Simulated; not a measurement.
# LaBi2O4I, RPBE: a self-consistent calculation at fixed positions

Program: an electronic-structure code (development build), plane waves with its own PAW datasets. The cell is strained, with displaced atoms. It was generated, and needn't be a real material.

## Input

Lengths are in Å, energies in eV and positions fractional. Keys for the starting density, mixing and convergence are left out.

```yaml
crystal:
  lattice:
    - [3.900806, 0.003869, -0.015139]
    - [0.003869, 3.913448, -0.009444]
    - [-0.036537, -0.022793, 9.434796]
  atoms:
    - { symbol: La, position: [0.000617, 0.996744, 0.99698] }
    - { symbol: Bi, position: [0.486538, 0.498272, 0.732823] }
    - { symbol: Bi, position: [0.494337, 0.509438, 0.262514] }
    - { symbol: O, position: [0.497946, 0.994287, 0.846816] }
    - { symbol: O, position: [0.000924, 0.495174, 0.84708] }
    - { symbol: O, position: [0.499611, 0.995536, 0.154216] }
    - { symbol: O, position: [0.992818, 0.49526, 0.157454] }
    - { symbol: I, position: [0.002766, 0.010745, 0.501444] }
kpoints:
  mp_grid: { grid: [5, 5, 2], shift: [0.5, 0.0, 0.5] }
magnetization:
  spin_polarized: false
scf:
  occupations: { method: fermi_dirac }
  lower_state_search: "off"
hamiltonian:
  pseudopotentials: { kind: paw }
  xc: rpbe
basis:
  ecutwfc: 420
```

## Result

- Free energy: -40886.9441 eV per cell, -5110.8680 eV per atom (its zero depends on the PAW datasets)
- Energy extrapolated to zero smearing: -40886.9441 eV per cell
- Valence electrons: 82
- k-points at the start of the run: 25
- Spin: not polarised

Electrons near each atom are the smooth valence density's integral over a sphere (radii in Å: La 1.40, Bi 1.40, O 0.95, I 1.40). The spheres may overlap, only waves up to 11 Å⁻¹ are summed, and the values aren't ionic charges.

| Atom | Electrons |
|---|---|
| La 1 | 8.38 |
| Bi 2 | 12.76 |
| Bi 3 | 12.82 |
| O 4 | 5.73 |
| O 5 | 5.73 |
| O 6 | 5.74 |
| O 7 | 5.74 |
| I 8 | 15.16 |

Long-wave Fourier components of the smooth valence density, as the integral over the cell of the density times exp(-iG·r), in electrons:

| h k l | d, Å | Re | Im |
|---|---|---|---|
| 0 0 1 | 9.434 | 4.40 | 0.17 |
| 0 0 2 | 4.717 | -9.06 | -0.48 |
| 0 1 0 | 3.913 | -1.38 | -0.22 |
| 1 0 0 | 3.901 | -1.34 | -1.28 |
| 0 1 -1 | 3.621 | -4.94 | 0.60 |
| 1 0 -1 | 3.615 | -5.21 | 0.15 |
| 0 1 1 | 3.609 | -3.70 | 1.18 |
| 1 0 1 | 3.595 | -3.81 | 0.56 |
| 0 0 3 | 3.145 | -19.7 | 1.23 |
| 0 1 -2 | 3.019 | 30.1 | -1.30 |
| 1 0 -2 | 3.018 | 29.5 | 0.19 |
| 0 1 2 | 3.005 | 29.7 | -0.63 |
| 1 0 2 | 2.995 | 29.6 | 1.15 |
| 1 1 0 | 2.765 | 9.99 | -1.00 |

This state isn't known to be the ground state.
